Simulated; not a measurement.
# C5O4, a composed functional: a self-consistent calculation at fixed positions

Program: an electronic-structure code (development build), plane waves with its own PAW datasets. The system is an isolated atom, molecule or cluster in a periodic box.

## Input

Lengths are in Å, energies in eV and positions fractional. Keys for the starting density, mixing and convergence are left out.

```yaml
crystal:
  lattice:
    - [14.511947, 0.0, 0.0]
    - [0.0, 14.511947, 0.0]
    - [0.0, 0.0, 14.511947]
  atoms:
    - { symbol: C, position: [0.5, 0.5, 0.5] }
    - { symbol: C, position: [0.597313216, 0.5, 0.5] }
    - { symbol: O, position: [0.676558269, 0.5, 0.5] }
    - { symbol: C, position: [0.5, 0.597313216, 0.5] }
    - { symbol: O, position: [0.5, 0.676558269, 0.5] }
    - { symbol: C, position: [0.402686784, 0.5, 0.5] }
    - { symbol: O, position: [0.323441731, 0.5, 0.5] }
    - { symbol: C, position: [0.5, 0.402686784, 0.5] }
    - { symbol: O, position: [0.5, 0.323441731, 0.5] }
kpoints:
  mp_grid: { grid: [1, 1, 1], shift: [0.0, 0.0, 0.0] }
magnetization:
  spin_polarized: false
scf:
  occupations: { method: fermi_dirac }
  lower_state_search: "off"
hamiltonian:
  pseudopotentials: { kind: paw }
  xc: { exchange: r2scan, correlation: pbe }
basis:
  ecutwfc: 500
```

## Result

- Free energy: -3517.5739 eV per cell, -390.8415 eV per atom (its zero depends on the PAW datasets)
- Energy extrapolated to zero smearing: -3517.5739 eV per cell
- Valence electrons: 44
- k-points at the start of the run: 1
- Spin: not polarised

Electrons near each atom are the smooth valence density's integral over a sphere (radii in Å: C 1.06, O 0.95). The spheres may overlap, only waves up to 11 Å⁻¹ are summed, and the values aren't ionic charges.

| Atom | Electrons |
|---|---|
| C 1 | 5.40 |
| C 2 | 5.32 |
| O 3 | 6.04 |
| C 4 | 5.32 |
| O 5 | 6.04 |
| C 6 | 5.32 |
| O 7 | 6.04 |
| C 8 | 5.32 |
| O 9 | 6.04 |

Long-wave Fourier components of the smooth valence density, as its integral over the cell times exp(-iG·r), in electrons:

| h k l | d, Å | Re | Im |
|---|---|---|---|
| 0 0 1 | 14.512 | -43.2 | 0.00 |
| 0 1 0 | 14.512 | -35.0 | 0.00 |
| 1 0 0 | 14.512 | -35.0 | 0.00 |
| 0 1 1 | 10.261 | 34.3 | 0.00 |
| 0 1 -1 | 10.261 | 34.3 | 0.00 |
| 1 0 1 | 10.261 | 34.3 | 0.00 |
| 1 0 -1 | 10.261 | 34.3 | 0.00 |
| 1 1 0 | 10.261 | 26.3 | 0.00 |
| 1 -1 0 | 10.261 | 26.3 | 0.00 |
| 1 1 1 | 8.379 | -25.8 | 0.00 |
| 1 1 -1 | 8.379 | -25.8 | 0.00 |
| 1 -1 1 | 8.379 | -25.8 | 0.00 |
| 1 -1 -1 | 8.379 | -25.8 | 0.00 |
| 0 0 2 | 7.256 | 40.8 | 0.00 |

This state isn't known to be the ground state.
